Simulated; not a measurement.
# F6Rb2KCr, PBE: a self-consistent calculation at fixed positions

Program: an electronic-structure code (development build), plane waves with its own PAW datasets. The cell is strained, with displaced atoms. It was generated, and needn't be a real material.

## Input

Lengths are in Å, energies in eV and positions fractional. Keys for the starting density, mixing and convergence are left out.

```yaml
crystal:
  lattice:
    - [-0.008548, 4.257421, 4.248117]
    - [4.318211, -0.021584, 4.261153]
    - [4.316049, 4.268295, -0.019422]
  atoms:
    - { symbol: F, position: [0.793875, 0.218487, 0.208326] }
    - { symbol: F, position: [0.214529, 0.777359, 0.219538] }
    - { symbol: F, position: [0.216599, 0.787432, 0.778632] }
    - { symbol: F, position: [0.784963, 0.21092, 0.783502] }
    - { symbol: F, position: [0.216385, 0.219898, 0.783078] }
    - { symbol: F, position: [0.774198, 0.773328, 0.222972] }
    - { symbol: Rb, position: [0.242365, 0.247589, 0.258316] }
    - { symbol: Rb, position: [0.749282, 0.750414, 0.749467] }
    - { symbol: K, position: [0.501787, 0.499148, 0.504768] }
    - { symbol: Cr, position: [0.993818, 0.000694, 0.996488] }
kpoints:
  mp_grid: { grid: [4, 4, 4], shift: [0.5, 0.0, 0.0] }
magnetization:
  spin_polarized: false
scf:
  occupations: { method: fermi_dirac }
  lower_state_search: "off"
hamiltonian:
  pseudopotentials: { kind: paw }
  xc: pbe
basis:
  ecutwfc: 420
```

## Result

- Free energy: -16309.5351 eV per cell, -1630.9535 eV per atom (its zero depends on the PAW datasets)
- Energy extrapolated to zero smearing: -16309.3318 eV per cell
- Valence electrons: 83
- k-points at the start of the run: 32
- Spin: not polarised

Electrons near each atom are the smooth valence density's integral over a sphere (radii in Å: F 0.96, Rb 1.40, K 1.40, Cr 1.40). The spheres may overlap, only waves up to 11 Å⁻¹ are summed, and the values aren't ionic charges.

| Atom | Electrons |
|---|---|
| F 1 | 6.74 |
| F 2 | 6.74 |
| F 3 | 6.75 |
| F 4 | 6.77 |
| F 5 | 6.74 |
| F 6 | 6.74 |
| Rb 7 | 7.46 |
| Rb 8 | 7.46 |
| K 9 | 8.01 |
| Cr 10 | 14.94 |

Long-wave Fourier components of the smooth valence density, as its integral over the cell times exp(-iG·r), in electrons:

| h k l | d, Å | Re | Im |
|---|---|---|---|
| 0 1 0 | 4.964 | 12.4 | 0.03 |
| 0 0 1 | 4.960 | 12.2 | 0.49 |
| 1 0 0 | 4.943 | 13.2 | 0.48 |
| 1 1 1 | 4.930 | 11.9 | 0.99 |
| 0 1 1 | 4.321 | 19.6 | 0.37 |
| 1 0 1 | 4.274 | 19.5 | 0.70 |
| 1 1 0 | 4.264 | 19.1 | -0.81 |
| 1 -1 0 | 3.042 | 14.0 | 1.08 |
| 1 0 -1 | 3.038 | 13.8 | 1.04 |
| 1 1 2 | 3.035 | 13.7 | -0.11 |
| 1 2 1 | 3.033 | 13.3 | 0.92 |
| 0 1 -1 | 3.030 | 13.4 | -1.36 |
| 2 1 1 | 3.007 | 13.3 | -0.50 |
| 0 2 1 | 2.603 | 1.56 | 0.34 |

This state isn't known to be the ground state.
